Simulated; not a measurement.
# Mg4Pt2Si2, PBE: a self-consistent calculation at fixed positions

Program: an electronic-structure code (development build), plane waves with its own PAW datasets. The cell is strained, with displaced atoms. It was generated, and needn't be a real material.

## Input

Lengths are in Å, energies in eV and positions fractional. Keys for the starting density, mixing and convergence are left out.

```yaml
crystal:
  lattice:
    - [2.014162, 3.553978, 0.018296]
    - [-2.19553, 3.658691, 0.044973]
    - [-0.053566, 0.073348, 8.426512]
  atoms:
    - { symbol: Mg, position: [0.34358, 0.334476, 0.575572] }
    - { symbol: Mg, position: [0.683163, 0.662237, 0.077105] }
    - { symbol: Mg, position: [0.336301, 0.320772, 0.925396] }
    - { symbol: Mg, position: [0.675289, 0.65932, 0.419171] }
    - { symbol: Pt, position: [0.325901, 0.342784, 0.24734] }
    - { symbol: Pt, position: [0.656251, 0.668661, 0.753148] }
    - { symbol: Si, position: [0.000547, 0.995956, 0.258863] }
    - { symbol: Si, position: [0.004019, 0.986958, 0.749176] }
kpoints:
  mp_grid: { grid: [5, 5, 2], shift: [0.5, 0.0, 0.0] }
magnetization:
  spin_polarized: false
scf:
  occupations: { method: fermi_dirac }
  lower_state_search: "off"
hamiltonian:
  pseudopotentials: { kind: paw }
  xc: pbe
basis:
  ecutwfc: 420
```

## Result

- Free energy: -34017.2228 eV per cell, -4252.1529 eV per atom (its zero depends on the PAW datasets)
- Energy extrapolated to zero smearing: -34017.1840 eV per cell
- Valence electrons: 84
- k-points at the start of the run: 26
- Spin: not polarised

Electrons near each atom are the smooth valence density's integral over a sphere (radii in Å: Mg 1.40, Pt 1.40, Si 1.40). The spheres may overlap, only waves up to 11 Å⁻¹ are summed, and the values aren't ionic charges.

| Atom | Electrons |
|---|---|
| Mg 1 | 9.19 |
| Mg 2 | 9.23 |
| Mg 3 | 9.22 |
| Mg 4 | 9.23 |
| Pt 5 | 17.34 |
| Pt 6 | 17.33 |
| Si 7 | 3.67 |
| Si 8 | 3.69 |

Long-wave Fourier components of the smooth valence density, as the integral over the cell of the density times exp(-iG·r), in electrons:

| h k l | d, Å | Re | Im |
|---|---|---|---|
| 0 0 1 | 8.425 | 0.54 | -0.40 |
| 0 0 2 | 4.213 | -13.5 | 0.45 |
| 0 1 0 | 3.713 | -25.4 | 0.12 |
| 1 1 0 | 3.603 | -24.4 | 0.25 |
| 1 0 0 | 3.556 | -24.2 | 0.13 |
| 0 1 1 | 3.423 | -8.50 | 1.25 |
| 0 1 -1 | 3.374 | 8.77 | -1.48 |
| 1 1 1 | 3.333 | 7.61 | 0.60 |
| 1 1 -1 | 3.292 | -10.4 | -1.16 |
| 1 0 -1 | 3.278 | 8.31 | 1.77 |
| 1 0 1 | 3.274 | -7.93 | -1.68 |
| 0 1 2 | 2.813 | 0.51 | -0.89 |
| 0 0 3 | 2.808 | -0.35 | -0.12 |
| 1 1 2 | 2.761 | 1.24 | 0.46 |

This state isn't known to be the ground state.
